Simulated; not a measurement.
# Zr2Al4C5Be, r2SCAN: a self-consistent calculation at fixed positions

Program: an electronic-structure code (development build), plane waves with its own PAW datasets. The cell is a crystal's, with a point defect. It was generated, and needn't be a real material.

## Input

Lengths are in Å, energies in eV and positions fractional. Keys for the starting density, mixing and convergence are left out.

```yaml
crystal:
  lattice:
    - [3.365952, -0.027903, 0.019045]
    - [-1.70714, 2.869031, 0.053359]
    - [-1.612771, 1.264008, 13.906767]
  atoms:
    - { symbol: Zr, position: [0.596802, 0.350836, 0.89043] }
    - { symbol: Al, position: [0.152607, 0.800371, 0.524425] }
    - { symbol: Al, position: [0.352892, 0.608967, 0.052712] }
    - { symbol: C, position: [0.000961, 0.045069, 0.003716] }
    - { symbol: C, position: [0.28573, 0.728167, 0.802006] }
    - { symbol: Al, position: [0.091901, 0.903912, 0.206995] }
    - { symbol: Zr, position: [0.865971, 0.06342, 0.692006] }
    - { symbol: C, position: [0.53765, 0.378424, 0.579695] }
    - { symbol: C, position: [0.414835, 0.562677, 0.18916] }
    - { symbol: Al, position: [0.514142, 0.582015, 0.356735] }
    - { symbol: C, position: [0.1075, 0.851394, 0.393745] }
    - { symbol: Be, position: [0.863911, 0.189899, 0.458583] }
kpoints:
  mp_grid: { grid: [6, 6, 2], shift: [0.0, 0.5, 0.0] }
magnetization:
  spin_polarized: false
scf:
  occupations: { method: fermi_dirac, width: 0.0381 }
hamiltonian:
  pseudopotentials: { kind: paw }
  xc: r2scan
basis:
  ecutwfc: 500
```

## Result

- Free energy: -11902.4473 eV per cell, -991.8706 eV per atom (its zero depends on the PAW datasets)
- Energy extrapolated to zero smearing: -11902.4364 eV per cell
- Valence electrons: 58
- k-points at the start of the run: 36
- Spin: not polarised

Electrons near each atom are the smooth valence density's integral over a sphere (radii in Å: Zr 1.40, Al 1.40, C 1.06, Be 1.31). The spheres may overlap, only waves up to 11 Å⁻¹ are summed, and the values aren't ionic charges.

| Atom | Electrons |
|---|---|
| Zr 1 | 10.24 |
| Al 2 | 3.70 |
| Al 3 | 3.19 |
| C 4 | 3.99 |
| C 5 | 3.87 |
| Al 6 | 2.98 |
| Zr 7 | 10.12 |
| C 8 | 3.92 |
| C 9 | 4.16 |
| Al 10 | 3.06 |
| C 11 | 4.23 |
| Be 12 | 2.63 |

Long-wave Fourier components of the smooth valence density, as its integral over the cell times exp(-iG·r), in electrons:

| h k l | d, Å | Re | Im |
|---|---|---|---|
| 0 0 1 | 13.885 | 2.04 | 11.8 |
| 0 0 2 | 6.942 | -1.91 | 2.90 |
| 0 0 3 | 4.628 | 0.94 | 2.24 |
| 0 0 4 | 3.471 | -4.45 | 7.86 |
| 1 -1 -1 | 2.916 | 1.68 | 0.81 |
| 1 -1 0 | 2.888 | 4.85 | -0.88 |
| 1 0 0 | 2.877 | -1.19 | 2.42 |
| 0 1 1 | 2.843 | 2.76 | 0.57 |
| 1 0 -1 | 2.838 | 2.77 | 0.30 |
| 0 1 0 | 2.838 | 1.32 | -3.17 |
| 1 -1 -2 | 2.821 | -8.28 | -2.95 |
| 1 0 1 | 2.796 | -9.29 | -0.30 |
| 0 0 5 | 2.777 | 0.50 | -1.09 |
| 1 -1 1 | 2.746 | 0.04 | -2.15 |

This state isn't known to be the ground state.
